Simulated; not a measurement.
# Hf2O9Sr4, RPBE: a self-consistent calculation at fixed positions

Program: an electronic-structure code (development build), plane waves with its own PAW datasets. The cell is disordered. It was generated, and needn't be a real material.

## Input

Lengths are in Å, energies in eV and positions fractional. Keys for the starting density, mixing and convergence are left out.

```yaml
crystal:
  lattice:
    - [6.252192, -0.388716, -0.900497]
    - [0.529983, 6.548031, -0.812641]
    - [-1.153575, 0.546904, 5.813599]
  atoms:
    - { symbol: Hf, position: [0.464486, 0.298259, 0.307829] }
    - { symbol: Hf, position: [0.964548, 0.60944, 0.251186] }
    - { symbol: O, position: [0.173959, 0.383846, 0.950229] }
    - { symbol: O, position: [0.292444, 0.584458, 0.87233] }
    - { symbol: O, position: [0.807534, 0.938453, 0.257217] }
    - { symbol: O, position: [0.981272, 0.912623, 0.060283] }
    - { symbol: O, position: [0.581403, 0.862625, 0.652143] }
    - { symbol: O, position: [0.921035, 0.917165, 0.692012] }
    - { symbol: Sr, position: [0.821499, 0.557213, 0.69859] }
    - { symbol: Sr, position: [0.07942, 0.189919, 0.501644] }
    - { symbol: O, position: [0.44524, 0.465669, 0.718093] }
    - { symbol: O, position: [0.331613, 0.948592, 0.783282] }
    - { symbol: O, position: [0.141582, 0.735915, 0.647232] }
    - { symbol: Sr, position: [0.671233, 0.166065, 0.913404] }
    - { symbol: Sr, position: [0.390267, 0.827261, 0.217794] }
kpoints:
  mp_grid: { grid: [3, 3, 3], shift: [0.5, 0.5, 0.5] }
magnetization:
  spin_polarized: false
scf:
  occupations: { method: fermi_dirac }
  lower_state_search: "off"
hamiltonian:
  pseudopotentials: { kind: paw }
  xc: rpbe
basis:
  ecutwfc: 420
```

## Result

- Free energy: -50775.1457 eV per cell, -3385.0097 eV per atom (its zero depends on the PAW datasets)
- Energy extrapolated to zero smearing: -50774.9462 eV per cell
- Valence electrons: 146
- k-points at the start of the run: 14
- Spin: not polarised

Electrons near each atom are the smooth valence density's integral over a sphere (radii in Å: Hf 1.40, O 0.95, Sr 1.40). The spheres may overlap, only waves up to 11 Å⁻¹ are summed, and the values aren't ionic charges.

| Atom | Electrons |
|---|---|
| Hf 1 | 23.80 |
| Hf 2 | 23.80 |
| O 3 | 5.50 |
| O 4 | 5.46 |
| O 5 | 5.52 |
| O 6 | 5.47 |
| O 7 | 5.44 |
| O 8 | 5.38 |
| Sr 9 | 8.30 |
| Sr 10 | 8.17 |
| O 11 | 5.50 |
| O 12 | 5.45 |
| O 13 | 5.44 |
| Sr 14 | 8.22 |
| Sr 15 | 8.19 |

Long-wave Fourier components of the smooth valence density, as its integral over the cell times exp(-iG·r), in electrons:

| h k l | d, Å | Re | Im |
|---|---|---|---|
| 0 1 0 | 6.611 | -12.7 | 5.49 |
| 1 0 0 | 5.959 | 4.52 | -4.75 |
| 0 0 1 | 5.603 | -4.75 | -16.9 |
| 1 0 -1 | 5.003 | -0.22 | 2.41 |
| 1 1 0 | 4.476 | -10.2 | 36.2 |
| 1 -1 0 | 4.378 | -0.94 | -23.2 |
| 0 1 -1 | 4.349 | 8.46 | -6.86 |
| 0 1 1 | 4.203 | -5.68 | 14.3 |
| 1 1 -1 | 4.088 | -18.4 | -11.0 |
| 1 -1 -1 | 3.898 | 14.5 | 7.66 |
| 1 0 1 | 3.534 | 6.41 | -5.25 |
| 0 2 0 | 3.306 | -3.26 | 6.13 |
| 1 -1 1 | 3.128 | -31.2 | 8.74 |
| 1 1 1 | 3.105 | 24.8 | 19.6 |

This state isn't known to be the ground state.
